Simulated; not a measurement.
# Zr2Br, r2SCAN: a self-consistent calculation at fixed positions

Program: an electronic-structure code (development build), plane waves with its own PAW datasets. The cell is a crystal's, with a point defect. It was generated, and needn't be a real material.

## Input

Lengths are in Å, energies in eV and positions fractional. Keys for the starting density, mixing and convergence are left out.

```yaml
crystal:
  lattice:
    - [3.610897, 0.098494, -0.071207]
    - [-1.72015, 3.080936, -0.01568]
    - [-1.967215, 0.835974, 9.77691]
  atoms:
    - { symbol: Zr, position: [0.192355, 0.698595, 0.618142] }
    - { symbol: Zr, position: [0.875203, 0.24086, 0.3964] }
    - { symbol: Br, position: [0.332823, 0.518121, 0.131412] }
kpoints:
  mp_grid: { grid: [6, 6, 2], shift: [0.0, 0.5, 0.0] }
magnetization:
  spin_polarized: false
scf:
  occupations: { method: fermi_dirac, width: 0.0157 }
  lower_state_search: "off"
hamiltonian:
  pseudopotentials: { kind: paw }
  xc: r2scan
basis:
  ecutwfc: 500
```

## Result

- Free energy: -11182.3831 eV per cell, -3727.4610 eV per atom (its zero depends on the PAW datasets)
- Energy extrapolated to zero smearing: -11182.3807 eV per cell
- Valence electrons: 31
- k-points at the start of the run: 36
- Spin: not polarised

Electrons near each atom are the smooth valence density's integral over a sphere (radii in Å: Zr 1.40, Br 1.40). The spheres may overlap, only waves up to 11 Å⁻¹ are summed, and the values aren't ionic charges.

| Atom | Electrons |
|---|---|
| Zr 1 | 9.93 |
| Zr 2 | 9.83 |
| Br 3 | 5.99 |

Long-wave Fourier components of the smooth valence density, as its integral over the cell times exp(-iG·r), in electrons:

| h k l | d, Å | Re | Im |
|---|---|---|---|
| 0 0 1 | 9.749 | -12.5 | -4.04 |
| 0 0 2 | 4.875 | 3.13 | -5.54 |
| 0 0 3 | 3.250 | 3.32 | -2.73 |
| 1 0 0 | 3.162 | 5.07 | -4.18 |
| 1 0 -1 | 3.157 | -10.7 | -0.94 |
| 0 1 0 | 3.118 | -4.48 | 0.02 |
| 1 -1 -1 | 3.042 | 3.51 | 0.93 |
| 0 1 1 | 3.037 | -7.81 | 1.48 |
| 1 -1 0 | 2.978 | -8.50 | 6.59 |
| 0 1 -1 | 2.907 | 5.92 | 0.04 |
| 1 0 1 | 2.878 | -1.39 | -0.83 |
| 1 0 -2 | 2.866 | 12.6 | -2.29 |
| 1 -1 -2 | 2.834 | 0.16 | -0.07 |
| 0 1 2 | 2.722 | 10.1 | 3.29 |

This state isn't known to be the ground state.
